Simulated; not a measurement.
# K3Ho3S6, a composed functional: a self-consistent calculation at fixed positions

Program: an electronic-structure code (development build), plane waves with its own PAW datasets. The cell is a slab in vacuum. It was generated, and needn't be a real material.

## Input

Lengths are in Å, energies in eV and positions fractional. Keys for the starting density, mixing and convergence are left out.

```yaml
crystal:
  lattice:
    - [4.101073, 0.0, 0.0]
    - [2.050109, 7.628811, 0.0]
    - [0.0, 0.0, 18.32939]
  atoms:
    - { symbol: K, position: [0.739038, 0.964917, 0.124788] }
    - { symbol: K, position: [0.29721, 0.925188, 0.306756] }
    - { symbol: K, position: [0.862056, 0.844126, 0.500746] }
    - { symbol: Ho, position: [0.459909, 0.493734, 0.024156] }
    - { symbol: Ho, position: [0.038891, 0.43496, 0.217501] }
    - { symbol: Ho, position: [0.558996, 0.377174, 0.4047] }
    - { symbol: S, position: [0.406198, 0.642158, 0.168997] }
    - { symbol: S, position: [0.953507, 0.605699, 0.357105] }
    - { symbol: S, position: [0.491888, 0.548155, 0.546393] }
    - { symbol: S, position: [0.053156, 0.284371, 0.075132] }
    - { symbol: S, position: [0.621186, 0.225262, 0.272872] }
    - { symbol: S, position: [0.208037, 0.179711, 0.457483] }
kpoints:
  mp_grid: { grid: [5, 3, 1], shift: [0.0, 0.0, 0.0] }
magnetization:
  spin_polarized: false
scf:
  occupations: { method: fermi_dirac }
  lower_state_search: standard
hamiltonian:
  pseudopotentials: { kind: paw }
  xc: { exchange: r2scan, correlation: pbe }
basis:
  ecutwfc: 500
```

## Result

- Free energy: -44059.6118 eV per cell, -3671.6343 eV per atom (its zero depends on the PAW datasets)
- Energy extrapolated to zero smearing: -44059.0140 eV per cell
- Valence electrons: 126
- k-points at the start of the run: 8
- Spin: not polarised

Electrons near each atom are the smooth valence density's integral over a sphere (radii in Å: K 1.40, Ho 1.40, S 1.32). The spheres may overlap, only waves up to 11 Å⁻¹ are summed, and the values aren't ionic charges.

| Atom | Electrons |
|---|---|
| K 1 | 7.82 |
| K 2 | 7.84 |
| K 3 | 7.83 |
| Ho 4 | 18.83 |
| Ho 5 | 18.78 |
| Ho 6 | 18.75 |
| S 7 | 5.39 |
| S 8 | 5.34 |
| S 9 | 5.04 |
| S 10 | 5.37 |
| S 11 | 5.43 |
| S 12 | 5.29 |

Long-wave Fourier components of the smooth valence density, as the integral over the cell of the density times exp(-iG·r), in electrons:

| h k l | d, Å | Re | Im |
|---|---|---|---|
| 0 0 1 | 18.329 | -6.09 | -67.6 |
| 0 0 2 | 9.165 | 13.0 | -1.03 |
| 0 1 0 | 7.629 | -42.1 | -16.3 |
| 0 1 1 | 7.043 | -23.2 | 20.8 |
| 0 1 -1 | 7.043 | 3.76 | -18.2 |
| 0 0 3 | 6.110 | -0.55 | -14.9 |
| 0 1 2 | 5.863 | 0.45 | 2.20 |
| 0 1 -2 | 5.863 | -17.5 | 0.32 |
| 0 1 3 | 4.769 | -21.0 | -1.80 |
| 0 1 -3 | 4.769 | -1.07 | -8.42 |
| 0 0 4 | 4.582 | 14.1 | 2.31 |
| 1 0 0 | 3.961 | -14.3 | -0.74 |
| 1 1 0 | 3.960 | 12.6 | 10.5 |
| 0 1 4 | 3.928 | -1.16 | -9.62 |

This state isn't known to be the ground state. Spin polarisation was switched off, and a magnetic state may lie much lower.
